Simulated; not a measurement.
# Cu2Li4O4, r2SCAN: a self-consistent calculation at fixed positions

Program: an electronic-structure code (development build), plane waves with its own PAW datasets. The cell is a known structure type with other elements put in, at an estimated volume. It was generated, and needn't be a real material.

## Input

Lengths are in Å, energies in eV and positions fractional. Keys for the starting density, mixing and convergence are left out.

```yaml
crystal:
  lattice:
    - [3.6823841, 2.92916888, 0.0]
    - [5.52357565, 1.46458493, -4.60494931]
    - [1.84119155, 4.39375381, -4.60494931]
  atoms:
    - { symbol: Cu, position: [0.0, 0.0, 0.0], spin: 1.0 }
    - { symbol: Cu, position: [0.5, 0.5, 0.5], spin: 1.0 }
    - { symbol: Li, position: [0.03, 0.235, 0.235] }
    - { symbol: Li, position: [0.53, 0.735, 0.735] }
    - { symbol: Li, position: [0.47, 0.265, 0.265] }
    - { symbol: Li, position: [0.97, 0.765, 0.765] }
    - { symbol: O, position: [0.036, 0.107, 0.607] }
    - { symbol: O, position: [0.536, 0.607, 0.107] }
    - { symbol: O, position: [0.464, 0.393, 0.893] }
    - { symbol: O, position: [0.964, 0.893, 0.393] }
kpoints:
  mp_grid: { grid: [6, 5, 5], shift: [0.0, 0.5, 0.0] }
magnetization:
  spin_polarized: true
scf:
  occupations: { method: fermi_dirac }
hamiltonian:
  pseudopotentials: { kind: paw }
  xc: r2scan
basis:
  ecutwfc: 500
```

## Result

- Free energy: -16362.0586 eV per cell, -1636.2059 eV per atom (its zero depends on the PAW datasets)
- Energy extrapolated to zero smearing: -16362.0583 eV per cell
- Valence electrons: 74
- k-points at the start of the run: 76
- Spin: collinear
- Total spin moment of the cell: about 2.0 μB

Electrons near each atom are the smooth valence density's integral over a sphere (radii in Å: Cu 1.40, Li 1.40, O 0.95). The spheres may overlap, only waves up to 11 Å⁻¹ are summed, and the values aren't ionic charges. The spin moments are the program's own, from other spheres that don't overlap.

| Atom | Electrons | Spin moment, μB |
|---|---|---|
| Cu 1 | 18.93 | 0.64 |
| Cu 2 | 18.93 | 0.64 |
| Li 3 | 4.14 | 0.01 |
| Li 4 | 4.14 | 0.01 |
| Li 5 | 4.14 | 0.01 |
| Li 6 | 4.14 | 0.01 |
| O 7 | 5.74 | 0.18 |
| O 8 | 5.74 | 0.18 |
| O 9 | 5.74 | 0.18 |
| O 10 | 5.74 | 0.18 |

Long-wave Fourier components of the smooth valence density, as its integral over the cell times exp(-iG·r), in electrons:

| h k l | d, Å | Re | Im |
|---|---|---|---|
| 0 1 1 | 4.605 | 19.2 | 0.00 |
| 1 1 0 | 3.419 | 41.9 | 0.00 |
| 1 2 1 | 3.419 | 41.9 | 0.00 |
| 1 0 1 | 2.791 | 16.5 | 0.00 |
| 1 1 2 | 2.791 | 16.5 | 0.00 |
| 1 0 -1 | 2.358 | 13.8 | 0.00 |
| 1 3 2 | 2.358 | 13.8 | 0.00 |
| 0 2 2 | 2.303 | 18.3 | 0.00 |
| 2 2 2 | 2.292 | 17.2 | 0.00 |
| 0 1 -1 | 2.292 | 17.2 | 0.00 |
| 1 2 3 | 2.119 | 37.6 | 0.00 |
| 1 -1 0 | 2.119 | 37.6 | 0.00 |
| 2 1 1 | 2.052 | 20.1 | 0.00 |
| 2 3 3 | 2.052 | 20.1 | 0.00 |

This state isn't known to be the ground state.
